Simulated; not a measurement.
# TiIS2, PBE +U: a self-consistent calculation at fixed positions

Program: an electronic-structure code (development build), plane waves with its own PAW datasets. The cell is a known structure type with other elements put in, at an estimated volume. It was generated, and needn't be a real material.

## Input

Lengths are in Å, energies in eV and positions fractional. Keys for the starting density, mixing and convergence are left out.

```yaml
crystal:
  lattice:
    - [1.912809, 3.313081, 0.0]
    - [-1.912809, 3.313081, 0.0]
    - [-1.912809, 1.104357, 7.565219]
  atoms:
    - { symbol: Ti, position: [0.0, 0.0, 0.0] }
    - { symbol: I, position: [0.5, 0.0, 0.5] }
    - { symbol: S, position: [0.274, 0.452, 0.822] }
    - { symbol: S, position: [0.726, 0.548, 0.178] }
kpoints:
  mp_grid: { grid: [6, 6, 3], shift: [0.0, 0.0, 0.5] }
magnetization:
  spin_polarized: false
scf:
  occupations: { method: fermi_dirac }
  lower_state_search: "off"
hamiltonian:
  pseudopotentials: { kind: paw }
  xc: pbe
  hubbard:
    projectors: all-electron-ortho-atomic
    sites: [{ species: I, l: p, u_eff: 2.41 }]
basis:
  ecutwfc: 420
```

## Result

- Free energy: -11817.9442 eV per cell, -2954.4861 eV per atom (its zero depends on the PAW datasets)
- Energy extrapolated to zero smearing: -11817.8946 eV per cell
- Valence electrons: 41
- k-points at the start of the run: 34
- Spin: not polarised

Electrons near each atom are the smooth valence density's integral over a sphere (radii in Å: Ti 1.40, I 1.40, S 1.32). The spheres may overlap, only waves up to 11 Å⁻¹ are summed, and the values aren't ionic charges.

| Atom | Electrons |
|---|---|
| Ti 1 | 10.60 |
| I 2 | 14.98 |
| S 3 | 5.20 |
| S 4 | 5.20 |

Eigenvalues of the Hubbard occupation matrices (for one spin):

- I 2 5p: 0.84 0.84 0.85

Long-wave Fourier components of the smooth valence density, as its integral over the cell times exp(-iG·r), in electrons:

| h k l | d, Å | Re | Im |
|---|---|---|---|
| 0 0 1 | 7.565 | -0.13 | 0.00 |
| 0 0 2 | 3.783 | 16.1 | 0.00 |
| 1 1 0 | 3.278 | -4.15 | 0.00 |
| 0 1 1 | 3.278 | -4.15 | 0.00 |
| 1 0 0 | 3.278 | -4.15 | 0.00 |
| 1 1 1 | 3.180 | 12.6 | 0.00 |
| 0 1 0 | 3.180 | 12.6 | 0.00 |
| 1 0 -1 | 3.180 | 12.6 | 0.00 |
| 1 1 -1 | 2.861 | 20.4 | 0.00 |
| 0 1 2 | 2.861 | 20.4 | 0.00 |
| 1 0 1 | 2.861 | 20.4 | 0.00 |
| 0 1 -1 | 2.676 | -5.46 | 0.00 |
| 1 0 -2 | 2.676 | -5.46 | 0.00 |
| 1 1 2 | 2.676 | -5.46 | 0.00 |

This state isn't known to be the ground state.
